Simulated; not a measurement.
# Bi2Mn2O6, r2SCAN: a self-consistent calculation at fixed positions

Program: an electronic-structure code (development build), plane waves with its own PAW datasets. The cell is a known structure type with other elements put in, at an estimated volume. It was generated, and needn't be a real material.

## Input

Lengths are in Å, energies in eV and positions fractional. Keys for the starting density, mixing and convergence are left out.

```yaml
crystal:
  lattice:
    - [5.58995351, 0.0, 0.0]
    - [-2.79497675, 4.84105275, 0.0]
    - [-2.79497675, 1.61368392, 4.6325115]
  atoms:
    - { symbol: Bi, position: [0.0, 0.0, 0.0] }
    - { symbol: Bi, position: [0.5, 0.5, 0.5] }
    - { symbol: Mn, position: [0.2208, 0.7792, 0.6624] }
    - { symbol: Mn, position: [0.7208, 0.2792, 0.1624] }
    - { symbol: O, position: [0.3977, 0.0657, 0.8551] }
    - { symbol: O, position: [0.9343, 0.4769, 0.8551] }
    - { symbol: O, position: [0.5231, 0.6023, 0.8551] }
    - { symbol: O, position: [0.4343, 0.1023, 0.3551] }
    - { symbol: O, position: [0.0231, 0.5657, 0.3551] }
    - { symbol: O, position: [0.8977, 0.9769, 0.3551] }
kpoints:
  mp_grid: { grid: [4, 4, 4], shift: [0.0, 0.0, 0.0] }
magnetization:
  spin_polarized: false
scf:
  occupations: { method: fermi_dirac }
  lower_state_search: "off"
hamiltonian:
  pseudopotentials: { kind: paw }
  xc: r2scan
basis:
  ecutwfc: 500
```

## Result

- Free energy: -36038.0486 eV per cell, -3603.8049 eV per atom (its zero depends on the PAW datasets)
- Energy extrapolated to zero smearing: -36037.8264 eV per cell
- Valence electrons: 96
- k-points at the start of the run: 13
- Spin: not polarised

Electrons near each atom are the smooth valence density's integral over a sphere (radii in Å: Bi 1.40, Mn 1.40, O 0.95). The spheres may overlap, only waves up to 11 Å⁻¹ are summed, and the values aren't ionic charges.

| Atom | Electrons |
|---|---|
| Bi 1 | 12.60 |
| Bi 2 | 12.60 |
| Mn 3 | 14.97 |
| Mn 4 | 14.97 |
| O 5 | 5.68 |
| O 6 | 5.68 |
| O 7 | 5.68 |
| O 8 | 5.68 |
| O 9 | 5.68 |
| O 10 | 5.68 |

Long-wave Fourier components of the smooth valence density, as the integral over the cell of the density times exp(-iG·r), in electrons:

| h k l | d, Å | Re | Im |
|---|---|---|---|
| 0 1 1 | 3.972 | -8.19 | -15.2 |
| 1 0 -1 | 3.972 | -8.19 | 15.2 |
| 1 -1 0 | 3.972 | -8.19 | -15.2 |
| 0 1 -1 | 2.823 | 25.1 | -7.14 |
| 1 -1 -2 | 2.823 | 25.1 | -7.14 |
| 1 0 1 | 2.823 | 25.1 | 7.14 |
| 1 1 0 | 2.795 | 24.7 | 0.00 |
| 1 -2 -1 | 2.795 | 24.7 | 0.00 |
| 2 -1 -1 | 2.795 | 24.7 | 0.00 |
| 1 1 -1 | 2.393 | -8.73 | -6.70 |
| 1 1 1 | 2.393 | 8.73 | -6.70 |
| 1 -2 0 | 2.393 | 8.73 | -6.70 |
| 1 -2 -2 | 2.393 | -8.73 | -6.70 |
| 2 -1 -2 | 2.393 | 8.73 | 6.70 |

This state isn't known to be the ground state. Spin polarisation was switched off, and a magnetic state may lie much lower.
